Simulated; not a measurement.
# Au4Pb2P4Sb, r2SCAN: a self-consistent calculation at fixed positions

Program: an electronic-structure code (development build), plane waves with its own PAW datasets. The cell is a crystal's, with a point defect. It was generated, and needn't be a real material.

## Input

Lengths are in Å, energies in eV and positions fractional. Keys for the starting density, mixing and convergence are left out.

```yaml
crystal:
  lattice:
    - [3.353743, 0.04049, -0.031961]
    - [1.605737, -5.998263, 0.093481]
    - [0.110787, 0.215975, -12.312637]
  atoms:
    - { symbol: Au, position: [0.210324, 0.533816, 0.751788] }
    - { symbol: Au, position: [0.732648, 0.463685, 0.250611] }
    - { symbol: Au, position: [0.015388, 0.014165, 0.005738] }
    - { symbol: Au, position: [0.97561, 0.00558, 0.492476] }
    - { symbol: Pb, position: [0.434238, 0.052579, 0.7535] }
    - { symbol: Pb, position: [0.529573, 0.946511, 0.241933] }
    - { symbol: P, position: [0.185672, 0.572812, 0.949625] }
    - { symbol: P, position: [0.790386, 0.394408, 0.455855] }
    - { symbol: P, position: [0.779517, 0.381998, 0.048855] }
    - { symbol: P, position: [0.213661, 0.578561, 0.551818] }
    - { symbol: Sb, position: [0.562712, 0.744246, 0.063725] }
kpoints:
  mp_grid: { grid: [6, 3, 2], shift: [0.5, 0.0, 0.5] }
magnetization:
  spin_polarized: false
scf:
  occupations: { method: fermi_dirac }
  lower_state_search: "off"
hamiltonian:
  pseudopotentials: { kind: paw }
  xc: r2scan
basis:
  ecutwfc: 500
```

## Result

- Free energy: -86023.8560 eV per cell, -7820.3505 eV per atom (its zero depends on the PAW datasets)
- Energy extrapolated to zero smearing: -86023.7856 eV per cell
- Valence electrons: 139
- k-points at the start of the run: 18
- Spin: not polarised

Electrons near each atom are the smooth valence density's integral over a sphere (radii in Å: Au 1.40, Pb 1.40, P 1.39, Sb 1.40). The spheres may overlap, only waves up to 11 Å⁻¹ are summed, and the values aren't ionic charges.

| Atom | Electrons |
|---|---|
| Au 1 | 17.84 |
| Au 2 | 17.84 |
| Au 3 | 18.32 |
| Au 4 | 17.77 |
| Pb 5 | 11.88 |
| Pb 6 | 12.15 |
| P 7 | 5.00 |
| P 8 | 4.60 |
| P 9 | 5.19 |
| P 10 | 4.52 |
| Sb 11 | 14.14 |

Long-wave Fourier components of the smooth valence density, as its integral over the cell times exp(-iG·r), in electrons:

| h k l | d, Å | Re | Im |
|---|---|---|---|
| 0 0 1 | 12.305 | 14.3 | -6.88 |
| 0 0 2 | 6.153 | -1.92 | -9.25 |
| 0 1 0 | 6.014 | 9.61 | 9.06 |
| 0 1 -1 | 5.481 | -2.34 | 12.1 |
| 0 1 1 | 5.330 | 2.83 | 8.64 |
| 0 1 -2 | 4.379 | 23.2 | 5.47 |
| 0 1 2 | 4.227 | 39.5 | 4.78 |
| 0 0 3 | 4.102 | 1.44 | -13.5 |
| 0 1 -3 | 3.446 | -6.91 | 6.07 |
| 0 1 3 | 3.334 | 3.80 | -1.06 |
| 1 0 0 | 3.249 | 4.72 | 3.05 |
| 1 1 0 | 3.210 | 11.6 | -10.4 |
| 1 0 1 | 3.163 | 24.1 | 7.51 |
| 1 0 -1 | 3.121 | -39.9 | -7.13 |

This state isn't known to be the ground state.
